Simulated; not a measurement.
# P2Co2Nb8, PBEsol +U: a self-consistent calculation at fixed positions

Program: an electronic-structure code (development build), plane waves with its own PAW datasets. The cell is a slab in vacuum. It was generated, and needn't be a real material.

## Input

Lengths are in Å, energies in eV and positions fractional. Keys for the starting density, mixing and convergence are left out.

```yaml
crystal:
  lattice:
    - [4.934625, 0.0, 0.0]
    - [-0.019906, -6.060038, 0.0]
    - [0.0, 0.0, 16.851868]
  atoms:
    - { symbol: P, position: [0.245707, 0.498668, 0.147318] }
    - { symbol: P, position: [0.752064, 0.514816, 0.162923] }
    - { symbol: Co, position: [0.278298, 0.009374, 0.326805] }
    - { symbol: Co, position: [0.767647, 0.015249, 0.337588] }
    - { symbol: Nb, position: [0.990003, 0.670244, 0.020977] }
    - { symbol: Nb, position: [0.016069, 0.127579, 0.093609] }
    - { symbol: Nb, position: [0.010199, 0.319393, 0.277744] }
    - { symbol: Nb, position: [0.009747, 0.834557, 0.220367] }
    - { symbol: Nb, position: [0.492311, 0.332745, 0.027085] }
    - { symbol: Nb, position: [0.545347, 0.82978, 0.091094] }
    - { symbol: Nb, position: [0.509742, 0.660484, 0.283332] }
    - { symbol: Nb, position: [0.517588, 0.158598, 0.212272] }
kpoints:
  mp_grid: { grid: [4, 3, 1], shift: [0.5, 0.5, 0.0] }
magnetization:
  spin_polarized: false
scf:
  occupations: { method: gaussian, width: 0.124 }
  lower_state_search: "off"
hamiltonian:
  pseudopotentials: { kind: paw }
  xc: pbesol
  hubbard:
    projectors: all-electron-ortho-atomic
    sites: [{ species: Co, l: d, u: 2.69, j: 0.93 }]
basis:
  ecutwfc: 420
```

## Result

- Free energy: -47619.5041 eV per cell, -3968.2920 eV per atom (its zero depends on the PAW datasets)
- Energy extrapolated to zero smearing: -47619.4438 eV per cell
- Valence electrons: 148
- k-points at the start of the run: 6
- Spin: not polarised

Electrons near each atom are the smooth valence density's integral over a sphere (radii in Å: P 1.39, Co 1.39, Nb 1.40). The spheres may overlap, only waves up to 11 Å⁻¹ are summed, and the values aren't ionic charges.

| Atom | Electrons |
|---|---|
| P 1 | 5.01 |
| P 2 | 5.16 |
| Co 3 | 17.01 |
| Co 4 | 16.82 |
| Nb 5 | 11.18 |
| Nb 6 | 11.27 |
| Nb 7 | 11.44 |
| Nb 8 | 11.54 |
| Nb 9 | 11.16 |
| Nb 10 | 11.41 |
| Nb 11 | 11.34 |
| Nb 12 | 11.48 |

Eigenvalues of the Hubbard occupation matrices (for one spin):

- Co 3 3d: 0.73 0.76 0.80 0.84 0.85
- Co 4 3d: 0.73 0.78 0.80 0.83 0.85

Long-wave Fourier components of the smooth valence density, as its integral over the cell times exp(-iG·r), in electrons:

| h k l | d, Å | Re | Im |
|---|---|---|---|
| 0 0 1 | 16.852 | 35.6 | -105 |
| 0 0 2 | 8.426 | -31.4 | -9.97 |
| 0 1 0 | 6.060 | 27.0 | -0.69 |
| 0 1 1 | 5.702 | -16.5 | -24.6 |
| 0 1 -1 | 5.702 | -13.1 | 29.4 |
| 0 0 3 | 5.617 | 37.8 | 3.61 |
| 1 0 0 | 4.935 | -0.45 | 2.56 |
| 0 1 2 | 4.920 | -16.2 | 18.8 |
| 0 1 -2 | 4.920 | -20.2 | -14.0 |
| 1 0 1 | 4.736 | 1.68 | 1.23 |
| 1 0 -1 | 4.736 | -0.72 | -0.01 |
| 1 0 2 | 4.258 | 0.55 | 1.30 |
| 1 0 -2 | 4.258 | -0.34 | 1.78 |
| 0 0 4 | 4.213 | 10.1 | -44.3 |

This state isn't known to be the ground state.
